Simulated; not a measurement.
# Ba3In2Be5Cl2, a composed functional: a self-consistent calculation at fixed positions

Program: an electronic-structure code (development build), plane waves with its own PAW datasets. The cell is a crystal's, with a point defect. It was generated, and needn't be a real material.

## Input

Lengths are in Å, energies in eV and positions fractional. Keys for the starting density, mixing and convergence are left out.

```yaml
crystal:
  lattice:
    - [-0.025126, 4.279893, -0.121675]
    - [4.301476, -0.025126, -0.037712]
    - [2.249147, 2.485422, -12.784595]
  atoms:
    - { symbol: Ba, position: [0.46753, 0.499426, 0.005145] }
    - { symbol: Ba, position: [0.34404, 0.339062, 0.325065] }
    - { symbol: Ba, position: [0.650757, 0.676913, 0.678032] }
    - { symbol: In, position: [0.04562, 0.066028, 0.843207] }
    - { symbol: In, position: [0.938167, 0.919705, 0.169772] }
    - { symbol: Be, position: [0.23396, 0.204957, 0.585223] }
    - { symbol: Cl, position: [0.76768, 0.793948, 0.407438] }
    - { symbol: Be, position: [0.611661, 0.102146, 0.80099] }
    - { symbol: Be, position: [0.101901, 0.613691, 0.814653] }
    - { symbol: Cl, position: [0.412879, 0.906784, 0.187612] }
    - { symbol: Be, position: [0.903815, 0.395913, 0.186122] }
    - { symbol: Be, position: [0.002588, 0.028286, 0.998784] }
kpoints:
  mp_grid: { grid: [4, 4, 2], shift: [0.0, 0.0, 0.5] }
magnetization:
  spin_polarized: false
scf:
  occupations: { method: gaussian, width: 0.1372 }
  lower_state_search: "off"
hamiltonian:
  pseudopotentials: { kind: paw }
  xc:
    exchange: { pbe: { weight: 1.0, kappa: 1.287, mu: 0.2147 } }
    correlation: pbe
basis:
  ecutwfc: 420
```

## Result

- Free energy: -31672.9381 eV per cell, -2639.4115 eV per atom (its zero depends on the PAW datasets)
- Energy extrapolated to zero smearing: -31672.9014 eV per cell
- Valence electrons: 80
- k-points at the start of the run: 16
- Spin: not polarised

Electrons near each atom are the smooth valence density's integral over a sphere (radii in Å: Ba 1.40, In 1.40, Be 1.31, Cl 1.28). The spheres may overlap, only waves up to 11 Å⁻¹ are summed, and the values aren't ionic charges.

| Atom | Electrons |
|---|---|
| Ba 1 | 7.53 |
| Ba 2 | 7.53 |
| Ba 3 | 7.57 |
| In 4 | 12.26 |
| In 5 | 12.53 |
| Be 6 | 1.26 |
| Cl 7 | 6.24 |
| Be 8 | 2.16 |
| Be 9 | 2.17 |
| Cl 10 | 6.80 |
| Be 11 | 2.31 |
| Be 12 | 2.34 |

Long-wave Fourier components of the smooth valence density, as its integral over the cell times exp(-iG·r), in electrons:

| h k l | d, Å | Re | Im |
|---|---|---|---|
| 0 0 1 | 12.688 | 13.3 | -7.86 |
| 0 0 2 | 6.344 | -14.9 | 1.48 |
| 1 0 1 | 4.255 | 4.92 | -2.27 |
| 0 1 1 | 4.253 | 10.2 | -5.36 |
| 0 0 3 | 4.229 | -8.02 | -1.13 |
| 0 1 0 | 4.228 | 12.2 | 6.74 |
| 1 0 0 | 4.176 | 5.05 | 1.88 |
| 1 0 2 | 3.905 | -0.32 | 4.58 |
| 0 1 2 | 3.862 | 0.21 | -1.64 |
| 0 1 -1 | 3.806 | 2.68 | 0.35 |
| 1 0 -1 | 3.731 | 6.71 | -6.86 |
| 1 0 3 | 3.365 | -14.1 | 1.54 |
| 0 1 3 | 3.311 | -18.6 | 0.51 |
| 0 1 -2 | 3.252 | -17.9 | -0.82 |

This state isn't known to be the ground state.
